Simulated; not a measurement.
# Yb4Au4In4, PBE: a self-consistent calculation at fixed positions

Program: an electronic-structure code (development build), plane waves with its own PAW datasets. The cell is a known structure type with other elements put in, then strained and with its atoms displaced. It was generated, and needn't be a real material.

## Input

Lengths are in Å, energies in eV and positions fractional. Keys for the starting density, mixing and convergence are left out.

```yaml
crystal:
  lattice:
    - [7.332938, 0.000497, -0.020287]
    - [0.000297, 4.38645, 0.013968]
    - [-0.024858, 0.028638, 8.966989]
  atoms:
    - { symbol: Yb, position: [0.056365, 0.219865, 0.803278] }
    - { symbol: Yb, position: [0.490338, 0.738921, 0.325797] }
    - { symbol: Yb, position: [0.542768, 0.210415, 0.677482] }
    - { symbol: Yb, position: [0.951688, 0.749974, 0.165009] }
    - { symbol: Au, position: [0.757456, 0.299201, 0.388138] }
    - { symbol: Au, position: [0.74242, 0.756765, 0.811641] }
    - { symbol: Au, position: [0.25342, 0.237704, 0.123404] }
    - { symbol: Au, position: [0.285798, 0.7881, 0.663654] }
    - { symbol: In, position: [0.099581, 0.208561, 0.458981] }
    - { symbol: In, position: [0.361192, 0.775113, 0.953319] }
    - { symbol: In, position: [0.653187, 0.252076, 0.05238] }
    - { symbol: In, position: [0.866129, 0.762193, 0.560023] }
kpoints:
  mp_grid: { grid: [3, 4, 2], shift: [0.0, 0.0, 0.0] }
magnetization:
  spin_polarized: false
scf:
  occupations: { method: fermi_dirac }
  lower_state_search: "off"
hamiltonian:
  pseudopotentials: { kind: paw }
  xc: pbe
basis:
  ecutwfc: 420
```

## Result

- Free energy: -130174.3765 eV per cell, -10847.8647 eV per atom (its zero depends on the PAW datasets)
- Energy extrapolated to zero smearing: -130174.1149 eV per cell
- Valence electrons: 224
- k-points at the start of the run: 14
- Spin: not polarised

Electrons near each atom are the smooth valence density's integral over a sphere (radii in Å: Yb 1.40, Au 1.40, In 1.40). The spheres may overlap, only waves up to 11 Å⁻¹ are summed, and the values aren't ionic charges.

| Atom | Electrons |
|---|---|
| Yb 1 | 22.05 |
| Yb 2 | 21.99 |
| Yb 3 | 22.16 |
| Yb 4 | 21.97 |
| Au 5 | 18.02 |
| Au 6 | 18.01 |
| Au 7 | 17.87 |
| Au 8 | 17.99 |
| In 9 | 11.56 |
| In 10 | 11.58 |
| In 11 | 11.45 |
| In 12 | 11.76 |

Long-wave Fourier components of the smooth valence density, as its integral over the cell times exp(-iG·r), in electrons:

| h k l | d, Å | Re | Im |
|---|---|---|---|
| 0 0 1 | 8.967 | -4.67 | 10.9 |
| 1 0 0 | 7.333 | -2.78 | 6.38 |
| 1 0 -1 | 5.692 | 3.74 | -9.90 |
| 1 0 1 | 5.661 | 12.7 | -13.7 |
| 0 0 2 | 4.483 | -31.7 | -10.1 |
| 0 1 0 | 4.386 | 12.7 | 1.29 |
| 0 1 1 | 3.950 | 12.2 | 15.8 |
| 0 1 -1 | 3.930 | -11.0 | -12.9 |
| 1 0 -2 | 3.834 | 23.8 | 1.81 |
| 1 0 2 | 3.816 | -16.9 | -4.20 |
| 1 1 0 | 3.765 | -4.21 | -16.0 |
| 1 -1 0 | 3.764 | 5.56 | -3.72 |
| 2 0 0 | 3.666 | 6.62 | -1.37 |
| 1 -1 -1 | 3.481 | 17.0 | -0.49 |

This state isn't known to be the ground state.
